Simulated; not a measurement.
# Al2O4H4, B3LYP5: a self-consistent calculation at fixed positions

Program: an electronic-structure code (development build), plane waves with its own PAW datasets. The cell is strained, with displaced atoms. It was generated, and needn't be a real material.

## Input

Lengths are in Å, energies in eV and positions fractional. Keys for the starting density, mixing and convergence are left out.

```yaml
crystal:
  lattice:
    - [2.967172, 0.000725, 0.013016]
    - [1.482044, -6.071003, -0.043587]
    - [-0.016786, -0.03036, -3.790189]
  atoms:
    - { symbol: Al, position: [0.686496, 0.635328, 0.750844] }
    - { symbol: Al, position: [0.318064, 0.3679, 0.247637] }
    - { symbol: O, position: [0.289696, 0.418405, 0.749763] }
    - { symbol: O, position: [0.711576, 0.578845, 0.252777] }
    - { symbol: O, position: [0.081689, 0.834698, 0.749805] }
    - { symbol: O, position: [0.910311, 0.163485, 0.251681] }
    - { symbol: H, position: [0.019394, 0.966174, 0.611428] }
    - { symbol: H, position: [0.976616, 0.035609, 0.108931] }
    - { symbol: H, position: [0.982962, 0.035008, 0.397333] }
    - { symbol: H, position: [0.018955, 0.961082, 0.893976] }
kpoints:
  mp_grid: { grid: [4, 2, 3], shift: [0, 0, 0] }
magnetization:
  spin_polarized: false
scf:
  occupations: { method: cold, width: 0.2242 }
hamiltonian:
  pseudopotentials: { kind: paw }
  xc: b3lyp5
basis:
  ecutwfc: 420
```

## Result

The hybrid ran on the mesh above. Its free energy and density were then corrected to a 6×3×5 mesh, by adding the change that a BLYP run showed between the two meshes.

- Free energy: -3412.9008 eV per cell, -341.2901 eV per atom (its zero depends on the PAW datasets)
- Valence electrons: 34
- k-points at the start of the run: 14
- Spin: not polarised

Electrons near each atom are the smooth valence density's integral over a sphere (radii in Å: Al 1.40, O 0.95, H 0.66). The spheres may overlap, only waves up to 11 Å⁻¹ are summed, and the values aren't ionic charges.

| Atom | Electrons |
|---|---|
| Al 1 | 3.51 |
| Al 2 | 3.53 |
| O 3 | 5.90 |
| O 4 | 5.91 |
| O 5 | 6.24 |
| O 6 | 6.22 |
| H 7 | 1.28 |
| H 8 | 1.26 |
| H 9 | 1.28 |
| H 10 | 1.28 |

Long-wave Fourier components of the smooth valence density, as its integral over the cell times exp(-iG·r), in electrons:

| h k l | d, Å | Re | Im |
|---|---|---|---|
| 0 1 0 | 6.071 | -3.37 | -0.02 |
| 0 0 1 | 3.790 | -0.11 | 0.02 |
| 0 1 1 | 3.239 | -4.44 | 0.03 |
| 0 1 -1 | 3.192 | 4.51 | 0.00 |
| 0 2 0 | 3.035 | 2.72 | 0.05 |
| 1 0 0 | 2.882 | 7.17 | 0.20 |
| 1 1 0 | 2.882 | 7.23 | 0.24 |
| 1 -1 0 | 2.393 | 7.08 | -0.08 |
| 1 2 0 | 2.393 | 7.50 | 0.09 |
| 0 2 1 | 2.388 | -13.3 | -0.07 |
| 0 2 -1 | 2.351 | 13.2 | 0.29 |
| 1 0 -1 | 2.308 | -11.0 | -0.16 |
| 1 1 -1 | 2.299 | 10.6 | 0.23 |
| 1 1 1 | 2.289 | -10.6 | -0.03 |

This state isn't known to be the ground state.
